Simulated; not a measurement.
# Sm2H4, PBE: a self-consistent calculation at fixed positions

Program: an electronic-structure code (development build), plane waves with its own PAW datasets. The cell is strained, with displaced atoms. It was generated, and needn't be a real material.

## Input

Lengths are in Å, energies in eV and positions fractional. Keys for the starting density, mixing and convergence are left out.

```yaml
crystal:
  lattice:
    - [-2.766889, 0.126524, 2.834234]
    - [2.605491, -0.002088, 2.672836]
    - [-0.128612, 5.489074, 0.124436]
  atoms:
    - { symbol: Sm, position: [0.995169, 0.995228, 0.005495] }
    - { symbol: Sm, position: [0.498136, 0.475516, 0.506774] }
    - { symbol: H, position: [0.01475, 0.527819, 0.247868] }
    - { symbol: H, position: [0.491771, 0.995762, 0.742074] }
    - { symbol: H, position: [0.002055, 0.506895, 0.762264] }
    - { symbol: H, position: [0.497126, 0.99962, 0.251084] }
kpoints:
  mp_grid: { grid: [5, 5, 4], shift: [0.5, 0.0, 0.0] }
magnetization:
  spin_polarized: false
scf:
  occupations: { method: fermi_dirac }
  lower_state_search: "off"
hamiltonian:
  pseudopotentials: { kind: paw }
  xc: pbe
basis:
  ecutwfc: 420
```

## Result

- Free energy: -16546.9948 eV per cell, -2757.8325 eV per atom (its zero depends on the PAW datasets)
- Energy extrapolated to zero smearing: -16546.2740 eV per cell
- Valence electrons: 36
- k-points at the start of the run: 51
- Spin: not polarised

Electrons near each atom are the smooth valence density's integral over a sphere (radii in Å: Sm 1.40, H 0.66). The spheres may overlap, only waves up to 11 Å⁻¹ are summed, and the values aren't ionic charges.

| Atom | Electrons |
|---|---|
| Sm 1 | 13.67 |
| Sm 2 | 13.66 |
| H 3 | 0.67 |
| H 4 | 0.68 |
| H 5 | 0.67 |
| H 6 | 0.67 |

Long-wave Fourier components of the smooth valence density, as the integral over the cell of the density times exp(-iG·r), in electrons:

| h k l | d, Å | Re | Im |
|---|---|---|---|
| 0 0 1 | 5.481 | 0.04 | 0.10 |
| 1 0 0 | 3.953 | -0.01 | 0.04 |
| 0 1 0 | 3.732 | 0.13 | -1.06 |
| 1 0 1 | 3.309 | 19.0 | -0.33 |
| 1 0 -1 | 3.112 | 18.0 | 1.06 |
| 0 1 -1 | 3.088 | 17.4 | 2.30 |
| 0 1 1 | 3.081 | 17.6 | 0.93 |
| 1 1 0 | 2.748 | 12.9 | 1.97 |
| 0 0 2 | 2.740 | 12.9 | -1.20 |
| 1 -1 0 | 2.681 | 12.6 | -1.21 |
| 1 1 1 | 2.500 | 0.21 | -0.70 |
| 1 -1 1 | 2.452 | 0.06 | 1.05 |
| 1 1 -1 | 2.415 | -0.08 | -0.74 |
| 1 -1 -1 | 2.366 | 0.03 | 0.90 |

This state isn't known to be the ground state. Spin polarisation was switched off, and a magnetic state may lie much lower.
